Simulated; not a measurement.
# Hg2Sr2, a composed functional: a self-consistent calculation at fixed positions

Program: an electronic-structure code (development build), plane waves with its own PAW datasets. The cell is a slab in vacuum. It was generated, and needn't be a real material.

## Input

Lengths are in Å, energies in eV and positions fractional. Keys for the starting density, mixing and convergence are left out.

```yaml
crystal:
  lattice:
    - [4.913279, 0.0, 0.0]
    - [0.069875, -4.517764, 0.0]
    - [0.0, 0.0, 17.114427]
  atoms:
    - { symbol: Hg, position: [0.743008, 0.759494, 0.226203] }
    - { symbol: Hg, position: [0.734537, 0.228408, 0.120935] }
    - { symbol: Sr, position: [0.311338, 0.733143, 0.075553] }
    - { symbol: Sr, position: [0.287167, 0.254709, 0.286058] }
kpoints:
  mp_grid: { grid: [4, 4, 1], shift: [0.5, 0.0, 0.0] }
magnetization:
  spin_polarized: false
scf:
  occupations: { method: gaussian, width: 0.2165 }
  lower_state_search: "off"
hamiltonian:
  pseudopotentials: { kind: paw }
  xc: { exchange: slater, correlation: lyp }
basis:
  ecutwfc: 420
```

## Result

- Free energy: -33628.0522 eV per cell, -8407.0130 eV per atom (its zero depends on the PAW datasets)
- Energy extrapolated to zero smearing: -33628.0106 eV per cell
- Valence electrons: 60
- k-points at the start of the run: 8
- Spin: not polarised

Electrons near each atom are the smooth valence density's integral over a sphere (radii in Å: Hg 1.40, Sr 1.40). The spheres may overlap, only waves up to 11 Å⁻¹ are summed, and the values aren't ionic charges.

| Atom | Electrons |
|---|---|
| Hg 1 | 18.60 |
| Hg 2 | 18.61 |
| Sr 3 | 7.97 |
| Sr 4 | 7.94 |

Long-wave Fourier components of the smooth valence density, as its integral over the cell times exp(-iG·r), in electrons:

| h k l | d, Å | Re | Im |
|---|---|---|---|
| 0 0 1 | 17.114 | 23.7 | -46.9 |
| 0 0 2 | 8.557 | -19.9 | -27.7 |
| 0 0 3 | 5.705 | -13.1 | 0.88 |
| 1 0 0 | 4.913 | -6.57 | 20.0 |
| 1 0 1 | 4.722 | 14.9 | 14.7 |
| 1 0 -1 | 4.722 | -21.2 | 5.58 |
| 0 1 0 | 4.518 | 2.25 | 0.12 |
| 0 1 1 | 4.368 | 2.72 | -3.95 |
| 0 1 -1 | 4.368 | -0.45 | -0.13 |
| 0 0 4 | 4.279 | -0.71 | -4.03 |
| 1 0 2 | 4.261 | 18.5 | -8.80 |
| 1 0 -2 | 4.261 | -17.4 | -15.0 |
| 0 1 2 | 3.995 | -4.04 | -8.26 |
| 0 1 -2 | 3.995 | 2.12 | -4.54 |

This state isn't known to be the ground state.
